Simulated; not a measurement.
# Pb2Bi2Cl2O4, PBE: a self-consistent calculation at fixed positions

Program: an electronic-structure code (development build), plane waves with its own PAW datasets. The cell matches entry 9012425 of the Crystallography Open Database, at 0.988 times its volume per atom.

## Input

Lengths are in Å, energies in eV and positions fractional. Keys for the starting density, mixing and convergence are left out.

```yaml
crystal:
  lattice:
    - [-5.604106, 0.0, 0.0]
    - [0.0, -5.552318, 0.0]
    - [2.802053, 0.0, 6.187224]
  atoms:
    - { symbol: Pb, position: [0.385, 0.75, 0.77] }
    - { symbol: Pb, position: [0.615, 0.25, 0.23] }
    - { symbol: Bi, position: [0.09, 0.75, 0.18] }
    - { symbol: Bi, position: [0.91, 0.25, 0.82] }
    - { symbol: Cl, position: [0.75, 0.75, 0.5] }
    - { symbol: Cl, position: [0.25, 0.25, 0.5] }
    - { symbol: O, position: [0.75, 0.0, 0.0] }
    - { symbol: O, position: [0.25, 0.5, 0.0] }
    - { symbol: O, position: [0.25, 0.0, 0.0] }
    - { symbol: O, position: [0.75, 0.5, 0.0] }
kpoints:
  mp_grid: { grid: [4, 3, 3], shift: [0.0, 0.0, 0.5] }
magnetization:
  spin_polarized: false
scf:
  occupations: { method: gaussian, width: 0.0879 }
  lower_state_search: "off"
hamiltonian:
  pseudopotentials: { kind: paw }
  xc: pbe
basis:
  ecutwfc: 420
```

## Result

- Free energy: -53037.2009 eV per cell, -5303.7201 eV per atom (its zero depends on the PAW datasets)
- Energy extrapolated to zero smearing: -53037.2009 eV per cell
- Valence electrons: 96
- k-points at the start of the run: 14
- Spin: not polarised

Electrons near each atom are the smooth valence density's integral over a sphere (radii in Å: Pb 1.40, Bi 1.40, Cl 1.28, O 0.95). The spheres may overlap, only waves up to 11 Å⁻¹ are summed, and the values aren't ionic charges.

| Atom | Electrons |
|---|---|
| Pb 1 | 11.86 |
| Pb 2 | 11.86 |
| Bi 3 | 12.70 |
| Bi 4 | 12.70 |
| Cl 5 | 6.19 |
| Cl 6 | 6.19 |
| O 7 | 5.63 |
| O 8 | 5.63 |
| O 9 | 5.63 |
| O 10 | 5.63 |

Long-wave Fourier components of the smooth valence density, as its integral over the cell times exp(-iG·r), in electrons:

| h k l | d, Å | Re | Im |
|---|---|---|---|
| 0 0 1 | 6.187 | 24.1 | 0.00 |
| 1 0 0 | 5.105 | 3.13 | 0.00 |
| 1 0 -1 | 5.105 | 3.13 | 0.00 |
| 0 1 1 | 4.132 | -0.71 | 0.00 |
| 0 1 -1 | 4.132 | 0.71 | 0.00 |
| 1 1 0 | 3.758 | 13.1 | 0.00 |
| 1 1 -1 | 3.758 | -13.1 | 0.00 |
| 1 -1 0 | 3.758 | -13.1 | 0.00 |
| 1 -1 -1 | 3.758 | 13.1 | 0.00 |
| 1 0 1 | 3.322 | 7.05 | 0.00 |
| 1 0 -2 | 3.322 | 7.05 | 0.00 |
| 0 0 2 | 3.094 | 0.50 | 0.00 |
| 1 1 1 | 2.851 | 32.9 | 0.00 |
| 1 1 -2 | 2.851 | -32.9 | 0.00 |

This state isn't known to be the ground state.
